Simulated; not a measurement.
# Ba2NiInSe6, r2SCAN +U: a self-consistent calculation at fixed positions

Program: an electronic-structure code (development build), plane waves with its own PAW datasets. The cell is a known structure type with other elements put in, at an estimated volume. It was generated, and needn't be a real material.

## Input

Lengths are in Å, energies in eV and positions fractional. Keys for the starting density, mixing and convergence are left out.

```yaml
crystal:
  lattice:
    - [0.0, 4.845922, 4.845922]
    - [4.845922, 0.0, 4.845922]
    - [4.845922, 4.845922, 0.0]
  atoms:
    - { symbol: Ba, position: [0.25, 0.25, 0.25] }
    - { symbol: Ba, position: [0.75, 0.75, 0.75] }
    - { symbol: Ni, position: [0.0, 0.0, 0.0] }
    - { symbol: In, position: [0.5, 0.5, 0.5] }
    - { symbol: Se, position: [0.7395, 0.2605, 0.2605] }
    - { symbol: Se, position: [0.2605, 0.7395, 0.2605] }
    - { symbol: Se, position: [0.2605, 0.7395, 0.7395] }
    - { symbol: Se, position: [0.7395, 0.2605, 0.7395] }
    - { symbol: Se, position: [0.2605, 0.2605, 0.7395] }
    - { symbol: Se, position: [0.7395, 0.7395, 0.2605] }
kpoints:
  mp_grid: { grid: [3, 3, 3], shift: [0.0, 0.0, 0.0] }
magnetization:
  spin_polarized: true
scf:
  occupations: { method: fermi_dirac, width: 0.1027 }
hamiltonian:
  pseudopotentials: { kind: paw }
  xc: r2scan
  hubbard:
    projectors: atomic
    sites: [{ species: Ni, l: d, u_eff: 5.14 }]
    double_counting: amf
basis:
  ecutwfc: 500
```

## Result

- Free energy: -56261.5042 eV per cell, -5626.1504 eV per atom (its zero depends on the PAW datasets)
- Energy extrapolated to zero smearing: -56261.4252 eV per cell
- Valence electrons: 147
- k-points at the start of the run: 4
- Spin: collinear
- Total spin moment of the cell: about 1.2 μB

Electrons near each atom are the smooth valence density's integral over a sphere (radii in Å: Ba 1.40, Ni 1.38, In 1.40, Se 1.40). The spheres may overlap, only waves up to 11 Å⁻¹ are summed, and the values aren't ionic charges. The spin moments are the program's own, from other spheres that don't overlap.

| Atom | Electrons | Spin moment, μB |
|---|---|---|
| Ba 1 | 7.31 | 0.00 |
| Ba 2 | 7.31 | 0.00 |
| Ni 3 | 17.26 | 1.59 |
| In 4 | 12.47 | 0.00 |
| Se 5 | 15.25 | -0.04 |
| Se 6 | 15.25 | -0.04 |
| Se 7 | 15.25 | -0.04 |
| Se 8 | 15.25 | -0.04 |
| Se 9 | 15.25 | -0.04 |
| Se 10 | 15.25 | -0.04 |

Eigenvalues of the Hubbard occupation matrices (spin up; spin down):

- Ni 3 3d: 0.99 0.99 1.00 1.00 1.00; 0.24 0.24 1.00 1.00 1.00

Long-wave Fourier components of the smooth valence density, as its integral over the cell times exp(-iG·r), in electrons:

| h k l | d, Å | Re | Im |
|---|---|---|---|
| 1 1 1 | 5.596 | -0.07 | 0.00 |
| 0 0 1 | 5.596 | -0.07 | 0.00 |
| 0 1 0 | 5.596 | -0.07 | 0.00 |
| 1 0 0 | 5.596 | -0.07 | 0.00 |
| 0 1 1 | 4.846 | 40.9 | 0.00 |
| 1 0 1 | 4.846 | 40.9 | 0.00 |
| 1 1 0 | 4.846 | 40.9 | 0.00 |
| 1 1 2 | 3.427 | 7.61 | 0.00 |
| 1 2 1 | 3.427 | 7.61 | 0.00 |
| 1 -1 0 | 3.427 | 7.61 | 0.00 |
| 2 1 1 | 3.427 | 7.61 | 0.00 |
| 0 1 -1 | 3.427 | 7.61 | 0.00 |
| 1 0 -1 | 3.427 | 7.61 | 0.00 |
| 0 1 2 | 2.922 | 7.29 | 0.00 |

This state isn't known to be the ground state.
